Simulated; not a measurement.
# Br6C2H2, PBE: a self-consistent calculation at fixed positions

Program: an electronic-structure code (development build), plane waves with its own PAW datasets. The cell is strained, with displaced atoms. It was generated, and needn't be a real material.

## Input

Lengths are in Å, energies in eV and positions fractional. Keys for the starting density, mixing and convergence are left out.

```yaml
crystal:
  lattice:
    - [3.235593, 5.686351, 0.031912]
    - [-3.234776, 5.685879, 0.056265]
    - [-0.028058, 0.058655, 7.158425]
  atoms:
    - { symbol: Br, position: [0.682248, 0.941347, 0.994668] }
    - { symbol: Br, position: [0.050119, 0.637475, 0.503196] }
    - { symbol: Br, position: [0.364632, 0.693531, 0.009823] }
    - { symbol: Br, position: [0.317248, 0.059526, 0.499853] }
    - { symbol: Br, position: [0.938433, 0.372937, 0.001281] }
    - { symbol: Br, position: [0.631209, 0.314808, 0.5071] }
    - { symbol: C, position: [0.669645, 0.66514, 0.075674] }
    - { symbol: C, position: [0.342301, 0.324717, 0.581189] }
    - { symbol: H, position: [0.665306, 0.682895, 0.228661] }
    - { symbol: H, position: [0.331858, 0.331395, 0.731886] }
kpoints:
  mp_grid: { grid: [3, 3, 3], shift: [0.0, 0.0, 0.0] }
magnetization:
  spin_polarized: false
scf:
  occupations: { method: fermi_dirac }
  lower_state_search: "off"
hamiltonian:
  pseudopotentials: { kind: paw }
  xc: pbe
basis:
  ecutwfc: 420
```

## Result

- Free energy: -17232.0485 eV per cell, -1723.2048 eV per atom (its zero depends on the PAW datasets)
- Energy extrapolated to zero smearing: -17232.0485 eV per cell
- Valence electrons: 52
- k-points at the start of the run: 14
- Spin: not polarised

Electrons near each atom are the smooth valence density's integral over a sphere (radii in Å: Br 1.40, C 1.06, H 0.66). The spheres may overlap, only waves up to 11 Å⁻¹ are summed, and the values aren't ionic charges.

| Atom | Electrons |
|---|---|
| Br 1 | 6.18 |
| Br 2 | 6.08 |
| Br 3 | 6.13 |
| Br 4 | 6.17 |
| Br 5 | 6.20 |
| Br 6 | 6.16 |
| C 7 | 4.05 |
| C 8 | 4.00 |
| H 9 | 0.86 |
| H 10 | 0.88 |

Long-wave Fourier components of the smooth valence density, as its integral over the cell times exp(-iG·r), in electrons:

| h k l | d, Å | Re | Im |
|---|---|---|---|
| 0 0 1 | 7.158 | 0.07 | 0.27 |
| 1 1 0 | 5.686 | -5.93 | -0.05 |
| 1 0 0 | 5.624 | -5.76 | 0.38 |
| 0 1 0 | 5.623 | -5.16 | 0.29 |
| 1 1 1 | 4.487 | -4.11 | -10.2 |
| 0 1 1 | 4.453 | 3.90 | 9.95 |
| 1 0 1 | 4.425 | 3.23 | 9.27 |
| 1 0 -1 | 4.420 | -3.11 | 9.44 |
| 1 1 -1 | 4.418 | 3.95 | -9.73 |
| 0 1 -1 | 4.391 | -4.14 | 9.64 |
| 0 0 2 | 3.579 | 23.1 | -5.68 |
| 2 1 0 | 3.271 | -2.25 | -0.25 |
| 1 2 0 | 3.270 | -2.96 | 0.14 |
| 1 -1 0 | 3.235 | -2.89 | -0.76 |

This state isn't known to be the ground state.
